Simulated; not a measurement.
# YS, a composed functional +U: a self-consistent calculation at fixed positions

Program: an electronic-structure code (development build), plane waves with its own PAW datasets. The cell is a known structure type with other elements put in, at an estimated volume. It was generated, and needn't be a real material.

## Input

Lengths are in Å, energies in eV and positions fractional. Keys for the starting density, mixing and convergence are left out.

```yaml
crystal:
  lattice:
    - [0.0, 2.816504, 2.816504]
    - [2.816504, 0.0, 2.816504]
    - [2.816504, 2.816504, 0.0]
  atoms:
    - { symbol: "Y", position: [0.0, 0.0, 0.0] }
    - { symbol: S, position: [0.5, 0.5, 0.5] }
kpoints:
  mp_grid: { grid: [6, 6, 6], shift: [0.0, 0.0, 0.0] }
magnetization:
  spin_polarized: false
scf:
  occupations: { method: fermi_dirac }
  lower_state_search: "off"
hamiltonian:
  pseudopotentials: { kind: paw }
  xc:
    exchange: { pbe: { weight: 1.0, kappa: 1.059, mu: 0.2513 } }
    correlation: pbe
  hubbard:
    projectors: all-electron-ortho-atomic
    sites: [{ species: "Y", l: d, u_eff: 1.47 }]
basis:
  ecutwfc: 420
```

## Result

- Free energy: -4784.8681 eV per cell, -2392.4341 eV per atom (its zero depends on the PAW datasets)
- Energy extrapolated to zero smearing: -4784.8583 eV per cell
- Valence electrons: 17
- k-points at the start of the run: 16
- Spin: not polarised

Electrons near each atom are the smooth valence density's integral over a sphere (radii in Å: Y 1.40, S 1.32). The spheres may overlap, only waves up to 11 Å⁻¹ are summed, and the values aren't ionic charges.

| Atom | Electrons |
|---|---|
| Y 1 | 8.87 |
| S 2 | 5.50 |

Eigenvalues of the Hubbard occupation matrices (for one spin):

- Y 1 4d: 0.20 0.20 0.23 0.23 0.23

Long-wave Fourier components of the smooth valence density, as its integral over the cell times exp(-iG·r), in electrons:

| h k l | d, Å | Re | Im |
|---|---|---|---|
| 0 0 1 | 3.252 | 2.67 | 0.00 |
| 0 1 0 | 3.252 | 2.67 | 0.00 |
| 1 0 0 | 3.252 | 2.67 | 0.00 |
| 1 1 1 | 3.252 | 2.67 | 0.00 |
| 0 1 1 | 2.817 | 7.23 | 0.00 |
| 1 0 1 | 2.817 | 7.23 | 0.00 |
| 1 1 0 | 2.817 | 7.23 | 0.00 |
| 0 1 -1 | 1.992 | 3.60 | 0.00 |
| 1 0 -1 | 1.992 | 3.60 | 0.00 |
| 1 1 2 | 1.992 | 3.60 | 0.00 |
| 1 2 1 | 1.992 | 3.60 | 0.00 |
| 1 -1 0 | 1.992 | 3.60 | 0.00 |
| 2 1 1 | 1.992 | 3.60 | 0.00 |
| 0 1 2 | 1.698 | 1.71 | 0.00 |

This state isn't known to be the ground state.
